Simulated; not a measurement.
# Li4Ge2Zr, a composed functional: a self-consistent calculation at fixed positions

Program: an electronic-structure code (development build), plane waves with its own PAW datasets. The cell is strained, with displaced atoms. It was generated, and needn't be a real material.

## Input

Lengths are in Å, energies in eV and positions fractional. Keys for the starting density, mixing and convergence are left out.

```yaml
crystal:
  lattice:
    - [4.827374, -0.105512, 0.075403]
    - [-2.505063, 4.05078, -0.020676]
    - [-2.347349, 1.410667, 6.093098]
  atoms:
    - { symbol: Li, position: [0.75732, 0.245314, 0.344837] }
    - { symbol: Li, position: [0.186615, 0.76978, 0.629519] }
    - { symbol: Li, position: [0.940126, 0.082564, 0.776954] }
    - { symbol: Li, position: [0.10073, 0.925561, 0.199258] }
    - { symbol: Ge, position: [0.637919, 0.369428, 0.889281] }
    - { symbol: Ge, position: [0.34675, 0.631349, 0.111069] }
    - { symbol: Zr, position: [0.46811, 0.480175, 0.508955] }
kpoints:
  mp_grid: { grid: [3, 3, 2], shift: [0, 0, 0] }
magnetization:
  spin_polarized: false
scf:
  occupations: { method: fermi_dirac }
hamiltonian:
  pseudopotentials: { kind: paw }
  xc:
    exchange: pbe
    correlation: pbe
    exx: { coeff: 0.456, omega: 0.233 }
basis:
  ecutwfc: 420
```

## Result

The hybrid ran on the mesh above. Its free energy and density were then corrected to a 5×5×3 mesh, by adding the change that a PBE run showed between the two meshes.

- Free energy: -13598.5073 eV per cell, -1942.6439 eV per atom (its zero depends on the PAW datasets)
- Valence electrons: 52
- k-points at the start of the run: 10
- Spin: not polarised

Electrons near each atom are the smooth valence density's integral over a sphere (radii in Å: Li 1.40, Ge 1.40, Zr 1.40). The spheres may overlap, only waves up to 11 Å⁻¹ are summed, and the values aren't ionic charges.

| Atom | Electrons |
|---|---|
| Li 1 | 2.85 |
| Li 2 | 2.83 |
| Li 3 | 2.74 |
| Li 4 | 2.77 |
| Ge 5 | 12.99 |
| Ge 6 | 12.88 |
| Zr 7 | 10.19 |

Long-wave Fourier components of the smooth valence density, as its integral over the cell times exp(-iG·r), in electrons:

| h k l | d, Å | Re | Im |
|---|---|---|---|
| 0 0 1 | 6.123 | 7.37 | 0.37 |
| 1 -1 -1 | 4.086 | -19.2 | -2.46 |
| 1 0 0 | 3.980 | -16.4 | -2.46 |
| 0 1 0 | 3.896 | -18.5 | -1.04 |
| 1 -1 0 | 3.863 | 2.16 | -0.78 |
| 0 1 1 | 3.676 | 5.46 | 0.49 |
| 1 0 -1 | 3.663 | 6.88 | 0.92 |
| 1 0 1 | 3.085 | -12.1 | 0.57 |
| 1 -1 -2 | 3.070 | -12.2 | 0.30 |
| 0 0 2 | 3.061 | 4.84 | -1.28 |
| 0 1 -1 | 3.000 | -11.8 | 0.83 |
| 1 -1 1 | 2.800 | 4.51 | 1.33 |
| 0 1 2 | 2.717 | 7.18 | 0.04 |
| 1 0 -2 | 2.679 | 8.59 | -0.33 |

This state isn't known to be the ground state.
